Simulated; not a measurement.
# Te4K2Pr2, PBE: a self-consistent calculation at fixed positions

Program: an electronic-structure code (development build), plane waves with its own PAW datasets. The cell is a known structure type with other elements put in, at an estimated volume. It was generated, and needn't be a real material.

## Input

Lengths are in Å, energies in eV and positions fractional. Keys for the starting density, mixing and convergence are left out.

```yaml
crystal:
  lattice:
    - [0.0, 7.88235467, 0.0]
    - [-2.27544176, 1.31372578, 8.24173226]
    - [2.27544176, 1.31372578, 8.24173226]
  atoms:
    - { symbol: Te, position: [0.368705, 0.893885, 0.893885] }
    - { symbol: Te, position: [0.868705, 0.393885, 0.393885] }
    - { symbol: Te, position: [0.131295, 0.606115, 0.606115] }
    - { symbol: Te, position: [0.631295, 0.106115, 0.106115] }
    - { symbol: K, position: [0.25, 0.25, 0.25] }
    - { symbol: K, position: [0.75, 0.75, 0.75] }
    - { symbol: Pr, position: [0.0, 0.0, 0.0] }
    - { symbol: Pr, position: [0.5, 0.5, 0.5] }
kpoints:
  mp_grid: { grid: [3, 4, 4], shift: [0.0, 0.5, 0.5] }
magnetization:
  spin_polarized: false
scf:
  occupations: { method: fermi_dirac }
hamiltonian:
  pseudopotentials: { kind: paw }
  xc: pbe
basis:
  ecutwfc: 420
```

## Result

- Free energy: -44874.4887 eV per cell, -5609.3111 eV per atom (its zero depends on the PAW datasets)
- Energy extrapolated to zero smearing: -44873.9589 eV per cell
- Valence electrons: 108
- k-points at the start of the run: 16
- Spin: not polarised

Electrons near each atom are the smooth valence density's integral over a sphere (radii in Å: Te 1.40, K 1.40, Pr 1.40). The spheres may overlap, only waves up to 11 Å⁻¹ are summed, and the values aren't ionic charges.

| Atom | Electrons |
|---|---|
| Te 1 | 14.22 |
| Te 2 | 14.22 |
| Te 3 | 14.22 |
| Te 4 | 14.22 |
| K 5 | 7.84 |
| K 6 | 7.84 |
| Pr 7 | 10.37 |
| Pr 8 | 10.37 |

Long-wave Fourier components of the smooth valence density, as its integral over the cell times exp(-iG·r), in electrons:

| h k l | d, Å | Re | Im |
|---|---|---|---|
| 0 1 1 | 8.242 | 20.4 | 0.00 |
| 0 2 2 | 4.121 | -13.8 | 0.00 |
| 1 0 1 | 3.892 | -0.87 | 0.00 |
| 1 1 0 | 3.892 | -0.87 | 0.00 |
| 2 0 0 | 3.892 | -0.87 | 0.00 |
| 1 0 -1 | 3.755 | -17.8 | 0.00 |
| 1 -1 0 | 3.755 | -17.8 | 0.00 |
| 2 1 1 | 3.755 | -17.8 | 0.00 |
| 1 1 2 | 3.323 | 62.8 | 0.00 |
| 1 2 1 | 3.323 | 62.8 | 0.00 |
| 2 -1 -1 | 3.323 | 62.8 | 0.00 |
| 1 -2 -1 | 3.082 | -13.6 | 0.00 |
| 1 -1 -2 | 3.082 | -13.6 | 0.00 |
| 2 2 2 | 3.082 | -13.6 | 0.00 |

This state isn't known to be the ground state.
